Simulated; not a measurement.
# Cu2La, PBE: a self-consistent calculation at fixed positions

Program: an electronic-structure code (development build), plane waves with its own PAW datasets. The cell matches entry 2310318 of the Crystallography Open Database, at 1.041 times its volume per atom.

## Input

Lengths are in Å, energies in eV and positions fractional. Keys for the starting density, mixing and convergence are left out.

```yaml
crystal:
  lattice:
    - [4.405224, 0.0, 0.0]
    - [-2.202612, 3.81504, 0.0]
    - [0.0, 0.0, 3.858879]
  atoms:
    - { symbol: Cu, position: [0.3333, 0.6667, 0.5] }
    - { symbol: Cu, position: [0.6666, 0.3333, 0.5] }
    - { symbol: La, position: [0.0, 0.0, 0.0] }
kpoints:
  mp_grid: { grid: [5, 5, 5], shift: [0.0, 0.0, 0.5] }
magnetization:
  spin_polarized: false
scf:
  occupations: { method: fermi_dirac }
  lower_state_search: "off"
hamiltonian:
  pseudopotentials: { kind: paw }
  xc: pbe
basis:
  ecutwfc: 420
```

## Result

- Free energy: -19501.1496 eV per cell, -6500.3832 eV per atom (its zero depends on the PAW datasets)
- Energy extrapolated to zero smearing: -19501.1187 eV per cell
- Valence electrons: 49
- k-points at the start of the run: 27
- Spin: not polarised

Electrons near each atom are the smooth valence density's integral over a sphere (radii in Å: Cu 1.40, La 1.40). The spheres may overlap, only waves up to 11 Å⁻¹ are summed, and the values aren't ionic charges.

| Atom | Electrons |
|---|---|
| Cu 1 | 18.50 |
| Cu 2 | 18.50 |
| La 3 | 8.29 |

Long-wave Fourier components of the smooth valence density, as its integral over the cell times exp(-iG·r), in electrons:

| h k l | d, Å | Re | Im |
|---|---|---|---|
| 0 0 1 | 3.859 | -26.4 | 0.00 |
| 0 1 0 | 3.815 | -10.4 | 0.00 |
| 1 0 0 | 3.815 | -10.4 | -0.01 |
| 1 -1 0 | 3.815 | -10.4 | -0.01 |
| 0 1 1 | 2.713 | 17.1 | 0.00 |
| 0 1 -1 | 2.713 | 17.1 | 0.00 |
| 1 0 1 | 2.713 | 17.1 | 0.00 |
| 1 0 -1 | 2.713 | 17.1 | 0.00 |
| 1 -1 1 | 2.713 | 17.1 | 0.00 |
| 1 -1 -1 | 2.713 | 17.1 | 0.00 |
| 1 1 0 | 2.203 | 26.3 | 0.01 |
| 1 -2 0 | 2.203 | 26.3 | 0.01 |
| 2 -1 0 | 2.203 | 26.3 | 0.02 |
| 0 0 2 | 1.929 | 23.2 | 0.00 |

This state isn't known to be the ground state.
